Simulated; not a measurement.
# ZrC2, PBE: a self-consistent calculation at fixed positions

Program: an electronic-structure code (development build), plane waves with its own PAW datasets. The cell is a known structure type with other elements put in, then strained and with its atoms displaced. It was generated, and needn't be a real material.

## Input

Lengths are in Å, energies in eV and positions fractional. Keys for the starting density, mixing and convergence are left out.

```yaml
crystal:
  lattice:
    - [-1.784266, 1.738779, 2.260984]
    - [1.689587, -1.799198, 2.233891]
    - [1.80862, 1.823552, -2.308763]
  atoms:
    - { symbol: Zr, position: [0.00179, 0.982557, 0.997254] }
    - { symbol: C, position: [0.765066, 0.258491, 0.50539] }
    - { symbol: C, position: [0.261893, 0.758686, 0.510183] }
kpoints:
  mp_grid: { grid: [6, 7, 7], shift: [0.5, 0.0, 0.0] }
magnetization:
  spin_polarized: false
scf:
  occupations: { method: fermi_dirac }
  lower_state_search: "off"
hamiltonian:
  pseudopotentials: { kind: paw }
  xc: pbe
basis:
  ecutwfc: 420
```

## Result

- Free energy: -4679.5502 eV per cell, -1559.8501 eV per atom (its zero depends on the PAW datasets)
- Energy extrapolated to zero smearing: -4679.5286 eV per cell
- Valence electrons: 20
- k-points at the start of the run: 147
- Spin: not polarised

Electrons near each atom are the smooth valence density's integral over a sphere (radii in Å: Zr 1.40, C 1.06). The spheres may overlap, only waves up to 11 Å⁻¹ are summed, and the values aren't ionic charges.

| Atom | Electrons |
|---|---|
| Zr 1 | 11.49 |
| C 2 | 3.99 |
| C 3 | 3.96 |

Long-wave Fourier components of the smooth valence density, as its integral over the cell times exp(-iG·r), in electrons:

| h k l | d, Å | Re | Im |
|---|---|---|---|
| 0 1 -1 | 2.827 | 5.67 | 0.53 |
| 1 0 -1 | 2.817 | 5.49 | -0.15 |
| 1 0 0 | 2.755 | 5.47 | -0.05 |
| 0 1 0 | 2.704 | 5.24 | 0.59 |
| 0 0 1 | 2.511 | 0.99 | 0.27 |
| 1 -1 0 | 2.479 | 0.92 | -0.46 |
| 1 1 -1 | 2.245 | 0.76 | 0.63 |
| 1 -1 1 | 1.781 | 4.12 | -0.39 |
| 1 -1 -1 | 1.748 | 3.88 | -0.25 |
| 1 1 -2 | 1.716 | 3.85 | 0.07 |
| 2 0 -1 | 1.674 | 3.55 | -0.26 |
| 0 2 -1 | 1.655 | 3.38 | 0.29 |
| 1 1 0 | 1.635 | 3.23 | -0.02 |
| 0 1 -2 | 1.524 | 1.45 | 0.07 |

This state isn't known to be the ground state.
